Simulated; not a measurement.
# Br2F8Cs2, PBE: a self-consistent calculation at fixed positions

Program: an electronic-structure code (development build), plane waves with its own PAW datasets. The cell is a known structure type with other elements put in, then strained and with its atoms displaced. It was generated, and needn't be a real material.

## Input

Lengths are in Å, energies in eV and positions fractional. Keys for the starting density, mixing and convergence are left out.

```yaml
crystal:
  lattice:
    - [0.003638, 6.431681, 0.00212]
    - [6.451664, 0.003638, -0.00487]
    - [3.232056, 3.215742, -5.815486]
  atoms:
    - { symbol: Br, position: [0.478567, 0.967492, 0.032683] }
    - { symbol: Br, position: [0.998693, 0.508765, 0.007662] }
    - { symbol: F, position: [0.759133, 0.266754, 0.744919] }
    - { symbol: F, position: [0.315135, 0.494958, 0.741398] }
    - { symbol: F, position: [0.489571, 0.95435, 0.741659] }
    - { symbol: F, position: [0.969828, 0.759274, 0.772149] }
    - { symbol: F, position: [0.744643, 0.516949, 0.22125] }
    - { symbol: F, position: [0.23628, 0.729874, 0.21381] }
    - { symbol: F, position: [0.039472, 0.242917, 0.234123] }
    - { symbol: F, position: [0.499946, 0.017607, 0.262298] }
    - { symbol: Cs, position: [0.038178, 0.993483, 0.978061] }
    - { symbol: Cs, position: [0.472884, 0.491543, 0.014419] }
kpoints:
  mp_grid: { grid: [3, 3, 3], shift: [0.0, 0.0, 0.0] }
magnetization:
  spin_polarized: false
scf:
  occupations: { method: methfessel_paxton, width: 0.2883 }
  lower_state_search: "off"
hamiltonian:
  pseudopotentials: { kind: paw }
  xc: pbe
basis:
  ecutwfc: 420
```

## Result

- Free energy: -23367.5878 eV per cell, -1947.2990 eV per atom (its zero depends on the PAW datasets)
- Energy extrapolated to zero smearing: -23367.5878 eV per cell
- Valence electrons: 88
- k-points at the start of the run: 14
- Spin: not polarised

Electrons near each atom are the smooth valence density's integral over a sphere (radii in Å: Br 1.40, F 0.96, Cs 1.40). The spheres may overlap, only waves up to 11 Å⁻¹ are summed, and the values aren't ionic charges.

| Atom | Electrons |
|---|---|
| Br 1 | 6.69 |
| Br 2 | 6.96 |
| F 3 | 6.59 |
| F 4 | 6.62 |
| F 5 | 6.59 |
| F 6 | 6.68 |
| F 7 | 6.74 |
| F 8 | 6.77 |
| F 9 | 6.67 |
| F 10 | 6.62 |
| Cs 11 | 6.79 |
| Cs 12 | 6.83 |

Long-wave Fourier components of the smooth valence density, as the integral over the cell of the density times exp(-iG·r), in electrons:

| h k l | d, Å | Re | Im |
|---|---|---|---|
| 0 0 1 | 5.814 | 25.7 | -0.35 |
| 0 1 1 | 5.645 | -3.69 | 3.66 |
| 0 1 0 | 5.638 | -1.23 | 2.66 |
| 1 0 0 | 5.630 | -2.34 | -3.44 |
| 1 0 1 | 5.627 | -0.27 | -3.79 |
| 1 1 1 | 4.558 | -15.6 | 3.30 |
| 1 -1 0 | 4.552 | -16.2 | -0.63 |
| 1 1 2 | 3.588 | -2.01 | -0.88 |
| 1 -1 -1 | 3.587 | 2.35 | -4.37 |
| 1 1 0 | 3.586 | 1.50 | -2.20 |
| 1 -1 1 | 3.582 | 0.37 | 0.02 |
| 0 1 2 | 3.325 | 0.30 | 4.22 |
| 1 0 -1 | 3.321 | 4.77 | -1.04 |
| 0 1 -1 | 3.320 | -0.12 | 2.34 |

This state isn't known to be the ground state.
